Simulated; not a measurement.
# Cu4As4S4, a composed functional: a self-consistent calculation at fixed positions

Program: an electronic-structure code (development build), plane waves with its own PAW datasets. The cell is disordered. It was generated, and needn't be a real material.

## Input

Lengths are in Å, energies in eV and positions fractional. Keys for the starting density, mixing and convergence are left out.

```yaml
crystal:
  lattice:
    - [5.680915, 0.921374, 0.934946]
    - [-0.053456, 7.078887, 0.564672]
    - [-2.153603, -0.813646, 6.003821]
  atoms:
    - { symbol: Cu, position: [0.330406, 0.410342, 0.338949] }
    - { symbol: Cu, position: [0.030539, 0.759802, 0.479825] }
    - { symbol: Cu, position: [0.472393, 0.929738, 0.425687] }
    - { symbol: Cu, position: [0.870737, 0.215617, 0.337528] }
    - { symbol: As, position: [0.416342, 0.794957, 0.82929] }
    - { symbol: As, position: [0.171363, 0.433028, 0.75576] }
    - { symbol: As, position: [0.672676, 0.595047, 0.184407] }
    - { symbol: As, position: [0.913137, 0.890035, 0.04717] }
    - { symbol: S, position: [0.703773, 0.561377, 0.608478] }
    - { symbol: S, position: [0.595533, 0.228555, 0.708807] }
    - { symbol: S, position: [0.044504, 0.082407, 0.749471] }
    - { symbol: S, position: [0.471951, 0.122548, 0.054047] }
kpoints:
  mp_grid: { grid: [3, 3, 3], shift: [0.5, 0.5, 0.5] }
magnetization:
  spin_polarized: false
scf:
  occupations: { method: fermi_dirac, width: 0.012 }
  lower_state_search: "off"
hamiltonian:
  pseudopotentials: { kind: paw }
  xc: { exchange: r2scan, correlation: pbesol }
basis:
  ecutwfc: 500
```

## Result

- Free energy: -49648.6101 eV per cell, -4137.3842 eV per atom (its zero depends on the PAW datasets)
- Energy extrapolated to zero smearing: -49648.6087 eV per cell
- Valence electrons: 160
- k-points at the start of the run: 14
- Spin: not polarised

Electrons near each atom are the smooth valence density's integral over a sphere (radii in Å: Cu 1.40, As 1.40, S 1.32). The spheres may overlap, only waves up to 11 Å⁻¹ are summed, and the values aren't ionic charges.

| Atom | Electrons |
|---|---|
| Cu 1 | 17.98 |
| Cu 2 | 18.07 |
| Cu 3 | 17.97 |
| Cu 4 | 17.98 |
| As 5 | 13.68 |
| As 6 | 13.63 |
| As 7 | 13.70 |
| As 8 | 13.59 |
| S 9 | 5.11 |
| S 10 | 5.07 |
| S 11 | 5.13 |
| S 12 | 5.08 |

Long-wave Fourier components of the smooth valence density, as its integral over the cell times exp(-iG·r), in electrons:

| h k l | d, Å | Re | Im |
|---|---|---|---|
| 0 1 0 | 7.005 | 0.60 | 13.2 |
| 0 0 1 | 6.304 | -27.3 | -20.1 |
| 1 0 0 | 5.646 | -1.89 | -3.57 |
| 1 1 0 | 4.777 | 0.68 | 8.52 |
| 0 1 -1 | 4.728 | 11.8 | 2.05 |
| 1 0 -1 | 4.674 | -23.1 | 7.55 |
| 0 1 1 | 4.645 | -5.71 | 4.23 |
| 1 1 -1 | 4.173 | -0.21 | 0.59 |
| 1 -1 0 | 4.094 | 1.29 | 14.1 |
| 1 0 1 | 3.855 | 17.0 | 11.9 |
| 1 -1 -1 | 3.654 | 23.9 | 15.6 |
| 1 1 1 | 3.523 | 4.16 | -14.1 |
| 0 2 0 | 3.503 | -7.85 | 26.8 |
| 1 -1 1 | 3.248 | 16.7 | -12.0 |

This state isn't known to be the ground state.
